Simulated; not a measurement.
# Pt2B2Nd, r2SCAN +U with spin-orbit coupling: a self-consistent calculation at fixed positions

Program: an electronic-structure code (development build), plane waves with its own PAW datasets. The cell is a known structure type with other elements put in, at an estimated volume. It was generated, and needn't be a real material.

## Input

Lengths are in Å, energies in eV and positions fractional. Keys for the starting density, mixing and convergence are left out.

```yaml
crystal:
  lattice:
    - [0.0, 3.930496, 0.0]
    - [3.930496, 0.0, 0.0]
    - [1.965248, 1.965248, -4.54087]
  atoms:
    - { symbol: Pt, position: [0.75, 0.25, 0.5] }
    - { symbol: Pt, position: [0.25, 0.75, 0.5] }
    - { symbol: B, position: [0.375, 0.375, 0.25] }
    - { symbol: B, position: [0.625, 0.625, 0.75] }
    - { symbol: Nd, position: [0.0, 0.0, 0.0] }
kpoints:
  mp_grid: { grid: [5, 5, 4], shift: [0.5, 0.5, 0.5] }
magnetization:
  noncollinear: true
  spin_orbit: true
scf:
  occupations: { method: fermi_dirac }
hamiltonian:
  pseudopotentials: { kind: paw_fr }
  xc: r2scan
  hubbard:
    projectors: all-electron-ortho-atomic
    sites: [{ species: Pt, l: d, u_eff: 3.03 }]
basis:
  ecutwfc: 500
```

## Result

- Free energy: -32662.8533 eV per cell, -6532.5707 eV per atom (its zero depends on the PAW datasets)
- Energy extrapolated to zero smearing: -32662.6915 eV per cell
- Valence electrons: 56
- k-points at the start of the run: 30
- Spin: spinor wavefunctions, with every site's spin moment under 0.01 μB

Electrons near each atom are the smooth valence density's integral over a sphere (radii in Å: Pt 1.40, B 1.15, Nd 1.40). The spheres may overlap, only waves up to 11 Å⁻¹ are summed, and the values aren't ionic charges.

| Atom | Electrons |
|---|---|
| Pt 1 | 17.43 |
| Pt 2 | 17.43 |
| B 3 | 2.73 |
| B 4 | 2.73 |
| Nd 5 | 11.61 |

Eigenvalues of the Hubbard occupation matrices (spin and orbital together):

- Pt 1 5d: 0.83 0.83 0.87 0.87 0.87 0.87 0.91 0.91 0.92 0.92
- Pt 2 5d: 0.83 0.83 0.87 0.87 0.87 0.87 0.91 0.91 0.92 0.92

Long-wave Fourier components of the smooth valence density, as its integral over the cell times exp(-iG·r), in electrons:

| h k l | d, Å | Re | Im |
|---|---|---|---|
| 0 0 1 | 4.541 | -18.8 | 0.00 |
| 0 1 0 | 3.607 | 5.59 | 0.00 |
| 0 1 1 | 3.607 | 5.59 | 0.00 |
| 1 0 0 | 3.607 | 5.59 | 0.00 |
| 1 0 1 | 3.607 | 5.59 | 0.00 |
| 1 1 1 | 2.779 | -12.1 | 0.00 |
| 1 -1 0 | 2.779 | -12.1 | 0.00 |
| 0 1 2 | 2.398 | 5.73 | 0.00 |
| 0 1 -1 | 2.398 | 5.73 | 0.00 |
| 1 0 2 | 2.398 | 5.73 | 0.00 |
| 1 0 -1 | 2.398 | 5.73 | 0.00 |
| 1 1 0 | 2.370 | 21.2 | 0.00 |
| 1 1 2 | 2.370 | 21.2 | 0.00 |
| 1 -1 1 | 2.370 | 21.2 | 0.00 |

A later search on this cell and these settings reached a lower state, so the state above isn't the ground state. An open f shell has many self-consistent states, and a run often ends in a higher one.
